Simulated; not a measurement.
# Bi2O2Lu2, a composed functional: a self-consistent calculation at fixed positions

Program: an electronic-structure code (development build), plane waves with its own PAW datasets. The cell is a known structure type with other elements put in, then strained and with its atoms displaced. It was generated, and needn't be a real material.

## Input

Lengths are in Å, energies in eV and positions fractional. Keys for the starting density, mixing and convergence are left out.

```yaml
crystal:
  lattice:
    - [3.817997, -0.094738, -0.080627]
    - [-0.094738, 3.748421, 0.120269]
    - [-0.166807, 0.248822, 8.291276]
  atoms:
    - { symbol: Bi, position: [0.968597, 0.498317, 0.153825] }
    - { symbol: Bi, position: [0.494227, 0.983327, 0.847849] }
    - { symbol: O, position: [0.016641, 0.027877, 0.002327] }
    - { symbol: O, position: [0.481732, 0.492951, 0.992638] }
    - { symbol: Lu, position: [0.016561, 0.496563, 0.649465] }
    - { symbol: Lu, position: [0.505658, 0.988112, 0.337257] }
kpoints:
  mp_grid: { grid: [3, 3, 1], shift: [0, 0, 0] }
magnetization:
  spin_polarized: false
scf:
  occupations: { method: fermi_dirac }
hamiltonian:
  pseudopotentials: { kind: paw }
  xc:
    exchange: pbe
    correlation: pbe
    exx: { coeff: 0.246, omega: 0.178 }
basis:
  ecutwfc: 420
```

## Result

The hybrid ran on the mesh above. Its free energy and density were then corrected to a 5×5×2 mesh, by adding the change that a PBE run showed between the two meshes.

- Free energy: -55393.7088 eV per cell, -9232.2848 eV per atom (its zero depends on the PAW datasets)
- Valence electrons: 92
- k-points at the start of the run: 5
- Spin: not polarised

Electrons near each atom are the smooth valence density's integral over a sphere (radii in Å: Bi 1.40, O 0.95, Lu 1.40). The spheres may overlap, only waves up to 11 Å⁻¹ are summed, and the values aren't ionic charges.

| Atom | Electrons |
|---|---|
| Bi 1 | 12.96 |
| Bi 2 | 12.97 |
| O 3 | 5.71 |
| O 4 | 5.73 |
| Lu 5 | 22.80 |
| Lu 6 | 22.84 |

Long-wave Fourier components of the smooth valence density, as its integral over the cell times exp(-iG·r), in electrons:

| h k l | d, Å | Re | Im |
|---|---|---|---|
| 0 0 1 | 8.274 | 0.92 | -1.00 |
| 0 0 2 | 4.137 | -12.1 | -0.85 |
| 1 0 0 | 3.812 | -0.26 | -0.86 |
| 0 1 0 | 3.740 | -0.17 | 0.81 |
| 1 0 -1 | 3.515 | -5.28 | -15.0 |
| 0 1 1 | 3.488 | 1.92 | -17.1 |
| 1 0 1 | 3.412 | 2.47 | 16.1 |
| 0 1 -1 | 3.333 | 0.62 | 14.9 |
| 0 1 2 | 2.862 | -4.68 | 42.4 |
| 1 0 -2 | 2.859 | 3.05 | 43.8 |
| 0 0 3 | 2.758 | 26.4 | 4.63 |
| 1 0 2 | 2.751 | 1.90 | -44.7 |
| 1 -1 0 | 2.736 | -37.4 | 3.54 |
| 0 1 -2 | 2.694 | -0.26 | -43.6 |

This state isn't known to be the ground state.
